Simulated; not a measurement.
# RuAlF4, r2SCAN: a self-consistent calculation at fixed positions

Program: an electronic-structure code (development build), plane waves with its own PAW datasets. The cell is a known structure type with other elements put in, at an estimated volume. It was generated, and needn't be a real material.

## Input

Lengths are in Å, energies in eV and positions fractional. Keys for the starting density, mixing and convergence are left out.

```yaml
crystal:
  lattice:
    - [3.406221, 0.0, 0.0]
    - [0.0, 3.406221, 0.0]
    - [0.0, 0.0, 5.993541]
  atoms:
    - { symbol: Ru, position: [0.5, 0.5, 0.5] }
    - { symbol: Al, position: [0.0, 0.0, 0.0] }
    - { symbol: F, position: [0.5, 0.0, 0.0] }
    - { symbol: F, position: [0.0, 0.5, 0.0] }
    - { symbol: F, position: [0.0, 0.0, 0.2728] }
    - { symbol: F, position: [0.0, 0.0, 0.7272] }
kpoints:
  mp_grid: { grid: [5, 5, 3], shift: [0.5, 0.5, 0.0] }
magnetization:
  spin_polarized: false
scf:
  occupations: { method: fermi_dirac }
  lower_state_search: "off"
hamiltonian:
  pseudopotentials: { kind: paw }
  xc: r2scan
basis:
  ecutwfc: 500
```

## Result

- Free energy: -9670.0766 eV per cell, -1611.6794 eV per atom (its zero depends on the PAW datasets)
- Energy extrapolated to zero smearing: -9669.8975 eV per cell
- Valence electrons: 47
- k-points at the start of the run: 12
- Spin: not polarised

Electrons near each atom are the smooth valence density's integral over a sphere (radii in Å: Ru 1.40, Al 1.40, F 0.96). The spheres may overlap, only waves up to 11 Å⁻¹ are summed, and the values aren't ionic charges.

| Atom | Electrons |
|---|---|
| Ru 1 | 14.38 |
| Al 2 | 7.51 |
| F 3 | 6.94 |
| F 4 | 6.94 |
| F 5 | 6.82 |
| F 6 | 6.82 |

Long-wave Fourier components of the smooth valence density, as its integral over the cell times exp(-iG·r), in electrons:

| h k l | d, Å | Re | Im |
|---|---|---|---|
| 0 0 1 | 5.994 | -0.57 | 0.00 |
| 0 1 0 | 3.406 | 1.72 | 0.00 |
| 1 0 0 | 3.406 | 1.72 | 0.00 |
| 0 0 2 | 2.997 | 10.6 | 0.00 |
| 0 1 1 | 2.961 | 8.40 | 0.00 |
| 0 1 -1 | 2.961 | 8.40 | 0.00 |
| 1 0 1 | 2.961 | 8.40 | 0.00 |
| 1 0 -1 | 2.961 | 8.40 | 0.00 |
| 1 1 0 | 2.409 | 7.80 | 0.00 |
| 1 -1 0 | 2.409 | 7.80 | 0.00 |
| 0 1 2 | 2.250 | -15.8 | 0.00 |
| 0 1 -2 | 2.250 | -15.8 | 0.00 |
| 1 0 2 | 2.250 | -15.8 | 0.00 |
| 1 0 -2 | 2.250 | -15.8 | 0.00 |

This state isn't known to be the ground state.
